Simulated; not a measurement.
# Sr2S2Cu2F2, PBE +U: a self-consistent calculation at fixed positions

Program: an electronic-structure code (development build), plane waves with its own PAW datasets. The cell matches entry 1528746 of the Crystallography Open Database, at 1.011 times its volume per atom.

## Input

Lengths are in Å, energies in eV and positions fractional. Keys for the starting density, mixing and convergence are left out.

```yaml
crystal:
  lattice:
    - [3.97032858, 0.0, 0.0]
    - [0.0, 3.97032858, 0.0]
    - [0.0, 0.0, 8.69036277]
  atoms:
    - { symbol: Sr, position: [0.25, 0.25, 0.1677] }
    - { symbol: Sr, position: [0.75, 0.75, 0.8323] }
    - { symbol: S, position: [0.25, 0.25, 0.6648] }
    - { symbol: S, position: [0.75, 0.75, 0.3352] }
    - { symbol: Cu, position: [0.25, 0.75, 0.0] }
    - { symbol: Cu, position: [0.75, 0.25, 0.0] }
    - { symbol: F, position: [0.25, 0.75, 0.5] }
    - { symbol: F, position: [0.75, 0.25, 0.5] }
kpoints:
  mp_grid: { grid: [5, 5, 2], shift: [0.5, 0.5, 0.5] }
magnetization:
  spin_polarized: true
scf:
  occupations: { method: fermi_dirac }
hamiltonian:
  pseudopotentials: { kind: paw }
  xc: pbe
  hubbard:
    projectors: all-electron-ortho-atomic
    sites: [{ species: Cu, l: d, u_eff: 5.51 }]
basis:
  ecutwfc: 420
```

## Result

- Free energy: -23750.3169 eV per cell, -2968.7896 eV per atom (its zero depends on the PAW datasets)
- Energy extrapolated to zero smearing: -23750.2238 eV per cell
- Valence electrons: 84
- k-points at the start of the run: 6
- Spin: collinear
- Total spin moment of the cell: about -3.2 μB

Electrons near each atom are the smooth valence density's integral over a sphere (radii in Å: Sr 1.40, S 1.32, Cu 1.40, F 0.96). The spheres may overlap, only waves up to 11 Å⁻¹ are summed, and the values aren't ionic charges. The spin moments are the program's own, from other spheres that don't overlap.

| Atom | Electrons | Spin moment, μB |
|---|---|---|
| Sr 1 | 8.41 | -0.03 |
| Sr 2 | 8.41 | -0.03 |
| S 3 | 4.93 | -0.75 |
| S 4 | 4.93 | -0.75 |
| Cu 5 | 18.81 | -0.05 |
| Cu 6 | 18.81 | -0.05 |
| F 7 | 6.54 | -0.40 |
| F 8 | 6.54 | -0.40 |

Long-wave Fourier components of the smooth valence density, as its integral over the cell times exp(-iG·r), in electrons:

| h k l | d, Å | Re | Im |
|---|---|---|---|
| 0 0 1 | 8.690 | 26.2 | 0.00 |
| 0 0 2 | 4.345 | 35.1 | 0.00 |
| 0 1 1 | 3.611 | -3.95 | 0.00 |
| 0 1 -1 | 3.611 | 3.95 | 0.00 |
| 1 0 1 | 3.611 | -3.95 | 0.00 |
| 1 0 -1 | 3.611 | 3.95 | 0.00 |
| 0 1 2 | 2.931 | -11.9 | 0.00 |
| 0 1 -2 | 2.931 | 11.9 | 0.00 |
| 1 0 2 | 2.931 | -11.9 | 0.00 |
| 1 0 -2 | 2.931 | 11.9 | 0.00 |
| 0 0 3 | 2.897 | 14.0 | 0.00 |
| 1 1 0 | 2.807 | 25.8 | 0.00 |
| 1 -1 0 | 2.807 | -25.8 | 0.00 |
| 1 1 1 | 2.671 | 15.4 | 0.00 |

This state isn't known to be the ground state.
